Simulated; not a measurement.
# Ga2B2O6, r2SCAN: a self-consistent calculation at fixed positions

Program: an electronic-structure code (development build), plane waves with its own PAW datasets. The cell is strained, with displaced atoms. It was generated, and needn't be a real material.

## Input

Lengths are in Å, energies in eV and positions fractional. Keys for the starting density, mixing and convergence are left out.

```yaml
crystal:
  lattice:
    - [2.248719, 3.830327, -0.0572]
    - [-2.431061, 3.935602, -0.008378]
    - [0.010253, -2.627828, 4.813494]
  atoms:
    - { symbol: Ga, position: [0.017088, 0.985878, 0.984693] }
    - { symbol: Ga, position: [0.490874, 0.528794, 0.507281] }
    - { symbol: B, position: [0.255807, 0.25743, 0.755203] }
    - { symbol: B, position: [0.744669, 0.739679, 0.243641] }
    - { symbol: O, position: [0.532437, 0.271738, 0.760432] }
    - { symbol: O, position: [0.917654, 0.597449, 0.779499] }
    - { symbol: O, position: [0.240776, 0.9405, 0.752473] }
    - { symbol: O, position: [0.451385, 0.752137, 0.251929] }
    - { symbol: O, position: [0.033952, 0.454462, 0.246694] }
    - { symbol: O, position: [0.751589, 0.053545, 0.265497] }
kpoints:
  mp_grid: { grid: [5, 5, 4], shift: [0.5, 0.0, 0.0] }
magnetization:
  spin_polarized: false
scf:
  occupations: { method: methfessel_paxton, width: 0.0715 }
  lower_state_search: "off"
hamiltonian:
  pseudopotentials: { kind: paw }
  xc: r2scan
basis:
  ecutwfc: 500
```

## Result

- Free energy: -11311.2532 eV per cell, -1131.1253 eV per atom (its zero depends on the PAW datasets)
- Energy extrapolated to zero smearing: -11311.2532 eV per cell
- Valence electrons: 68
- k-points at the start of the run: 51
- Spin: not polarised

Electrons near each atom are the smooth valence density's integral over a sphere (radii in Å: Ga 1.40, B 1.15, O 0.95). The spheres may overlap, only waves up to 11 Å⁻¹ are summed, and the values aren't ionic charges.

| Atom | Electrons |
|---|---|
| Ga 1 | 13.00 |
| Ga 2 | 12.65 |
| B 3 | 4.83 |
| B 4 | 5.68 |
| O 5 | 6.06 |
| O 6 | 5.88 |
| O 7 | 5.93 |
| O 8 | 6.05 |
| O 9 | 5.98 |
| O 10 | 5.88 |

Long-wave Fourier components of the smooth valence density, as the integral over the cell of the density times exp(-iG·r), in electrons:

| h k l | d, Å | Re | Im |
|---|---|---|---|
| 0 0 1 | 4.790 | 1.06 | 1.33 |
| 0 1 0 | 3.943 | -0.15 | 4.47 |
| 1 1 -1 | 3.762 | 0.17 | -1.19 |
| 1 0 0 | 3.761 | -0.24 | -0.62 |
| 0 1 -1 | 3.539 | 12.9 | -1.06 |
| 1 0 -1 | 3.484 | 12.8 | -0.50 |
| 1 1 0 | 3.389 | 13.2 | -1.12 |
| 0 1 1 | 2.712 | 19.3 | -0.07 |
| 1 1 -2 | 2.659 | 21.9 | -1.27 |
| 1 0 1 | 2.615 | 22.2 | -0.48 |
| 0 0 2 | 2.395 | -8.42 | 3.46 |
| 1 0 -2 | 2.349 | 1.38 | -4.45 |
| 0 1 -2 | 2.341 | 0.17 | -1.07 |
| 1 -1 0 | 2.338 | 8.01 | -1.51 |

This state isn't known to be the ground state.
